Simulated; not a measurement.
# Mo4Se4Te4Ti, LDA: a self-consistent calculation at fixed positions

Program: an electronic-structure code (development build), plane waves with its own PAW datasets. The cell is a known structure type with other elements put in, at an estimated volume. It was generated, and needn't be a real material.

## Input

Lengths are in Å, energies in eV and positions fractional. Keys for the starting density, mixing and convergence are left out.

```yaml
crystal:
  lattice:
    - [0.0, 5.265683, 5.265683]
    - [5.265683, 0.0, 5.265683]
    - [5.265683, 5.265683, 0.0]
  atoms:
    - { symbol: Mo, position: [0.4025, 0.4025, 0.4025] }
    - { symbol: Mo, position: [0.7925, 0.4025, 0.4025] }
    - { symbol: Mo, position: [0.4025, 0.4025, 0.7925] }
    - { symbol: Mo, position: [0.4025, 0.7925, 0.4025] }
    - { symbol: Se, position: [0.6338, 0.6338, 0.6338] }
    - { symbol: Se, position: [0.0986, 0.6338, 0.6338] }
    - { symbol: Se, position: [0.6338, 0.6338, 0.0986] }
    - { symbol: Se, position: [0.6338, 0.0986, 0.6338] }
    - { symbol: Te, position: [0.1372, 0.1372, 0.1372] }
    - { symbol: Te, position: [0.5884, 0.1372, 0.1372] }
    - { symbol: Te, position: [0.1372, 0.1372, 0.5884] }
    - { symbol: Te, position: [0.1372, 0.5884, 0.1372] }
    - { symbol: Ti, position: [0.0, 0.0, 0.0] }
kpoints:
  mp_grid: { grid: [3, 3, 3], shift: [0.0, 0.0, 0.0] }
magnetization:
  spin_polarized: false
scf:
  occupations: { method: methfessel_paxton, width: 0.01 }
  lower_state_search: "off"
hamiltonian:
  pseudopotentials: { kind: paw }
  xc: lda
basis:
  ecutwfc: 420
```

## Result

- Free energy: -70669.1229 eV per cell, -5436.0864 eV per atom (its zero depends on the PAW datasets)
- Energy extrapolated to zero smearing: -70669.1229 eV per cell
- Valence electrons: 196
- k-points at the start of the run: 4
- Spin: not polarised

Electrons near each atom are the smooth valence density's integral over a sphere (radii in Å: Mo 1.40, Se 1.40, Te 1.40, Ti 1.40). The spheres may overlap, only waves up to 11 Å⁻¹ are summed, and the values aren't ionic charges.

| Atom | Electrons |
|---|---|
| Mo 1 | 12.81 |
| Mo 2 | 12.81 |
| Mo 3 | 12.81 |
| Mo 4 | 12.81 |
| Se 5 | 15.18 |
| Se 6 | 15.18 |
| Se 7 | 15.18 |
| Se 8 | 15.18 |
| Te 9 | 14.31 |
| Te 10 | 14.31 |
| Te 11 | 14.31 |
| Te 12 | 14.31 |
| Ti 13 | 11.23 |

Long-wave Fourier components of the smooth valence density, as its integral over the cell times exp(-iG·r), in electrons:

| h k l | d, Å | Re | Im |
|---|---|---|---|
| 0 0 1 | 6.080 | -17.7 | -9.30 |
| 0 1 0 | 6.080 | -17.7 | -9.30 |
| 1 0 0 | 6.080 | -17.7 | -9.30 |
| 1 1 1 | 6.080 | -17.7 | 9.30 |
| 0 1 1 | 5.266 | 11.2 | 0.00 |
| 1 0 1 | 5.266 | 11.2 | 0.00 |
| 1 1 0 | 5.266 | 11.2 | 0.00 |
| 0 1 -1 | 3.723 | 14.4 | 0.00 |
| 1 0 -1 | 3.723 | 14.4 | 0.00 |
| 1 1 2 | 3.723 | 14.4 | 0.00 |
| 1 -1 0 | 3.723 | 14.4 | 0.00 |
| 1 2 1 | 3.723 | 14.4 | 0.00 |
| 2 1 1 | 3.723 | 14.4 | 0.00 |
| 0 1 2 | 3.175 | 15.5 | -7.92 |

This state isn't known to be the ground state.
